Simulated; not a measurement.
# Pd5CsS, PBE: a self-consistent calculation at fixed positions

Program: an electronic-structure code (development build), plane waves with its own PAW datasets. The cell is a known structure type with other elements put in, at an estimated volume. It was generated, and needn't be a real material.

## Input

Lengths are in Å, energies in eV and positions fractional. Keys for the starting density, mixing and convergence are left out.

```yaml
crystal:
  lattice:
    - [4.205149, 0.0, 0.0]
    - [0.0, 4.205149, 0.0]
    - [0.0, 0.0, 7.38572]
  atoms:
    - { symbol: Pd, position: [0.5, 0.0, 0.7262] }
    - { symbol: Pd, position: [0.0, 0.5, 0.7262] }
    - { symbol: Pd, position: [0.5, 0.0, 0.2738] }
    - { symbol: Pd, position: [0.0, 0.5, 0.2738] }
    - { symbol: Pd, position: [0.0, 0.0, 0.0] }
    - { symbol: Cs, position: [0.5, 0.5, 0.0] }
    - { symbol: S, position: [0.0, 0.0, 0.5] }
kpoints:
  mp_grid: { grid: [4, 4, 3], shift: [0.5, 0.5, 0.5] }
magnetization:
  spin_polarized: false
scf:
  occupations: { method: fermi_dirac }
  lower_state_search: "off"
hamiltonian:
  pseudopotentials: { kind: paw }
  xc: pbe
basis:
  ecutwfc: 420
```

## Result

- Free energy: -41434.3994 eV per cell, -5919.1999 eV per atom (its zero depends on the PAW datasets)
- Energy extrapolated to zero smearing: -41434.3099 eV per cell
- Valence electrons: 105
- k-points at the start of the run: 6
- Spin: not polarised

Electrons near each atom are the smooth valence density's integral over a sphere (radii in Å: Pd 1.40, Cs 1.40, S 1.32). The spheres may overlap, only waves up to 11 Å⁻¹ are summed, and the values aren't ionic charges.

| Atom | Electrons |
|---|---|
| Pd 1 | 17.17 |
| Pd 2 | 17.17 |
| Pd 3 | 17.17 |
| Pd 4 | 17.17 |
| Pd 5 | 17.27 |
| Cs 6 | 6.91 |
| S 7 | 5.16 |

Long-wave Fourier components of the smooth valence density, as its integral over the cell times exp(-iG·r), in electrons:

| h k l | d, Å | Re | Im |
|---|---|---|---|
| 0 0 1 | 7.386 | 8.89 | 0.00 |
| 0 1 0 | 4.205 | 13.2 | 0.00 |
| 1 0 0 | 4.205 | 13.2 | 0.00 |
| 0 0 2 | 3.693 | -30.2 | 0.00 |
| 0 1 1 | 3.654 | 5.87 | 0.00 |
| 0 1 -1 | 3.654 | 5.87 | 0.00 |
| 1 0 1 | 3.654 | 5.87 | 0.00 |
| 1 0 -1 | 3.654 | 5.87 | 0.00 |
| 1 1 0 | 2.974 | -29.4 | 0.00 |
| 1 -1 0 | 2.974 | -29.4 | 0.00 |
| 0 1 2 | 2.775 | 10.7 | 0.00 |
| 0 1 -2 | 2.775 | 10.7 | 0.00 |
| 1 0 2 | 2.775 | 10.7 | 0.00 |
| 1 0 -2 | 2.775 | 10.7 | 0.00 |

This state isn't known to be the ground state.
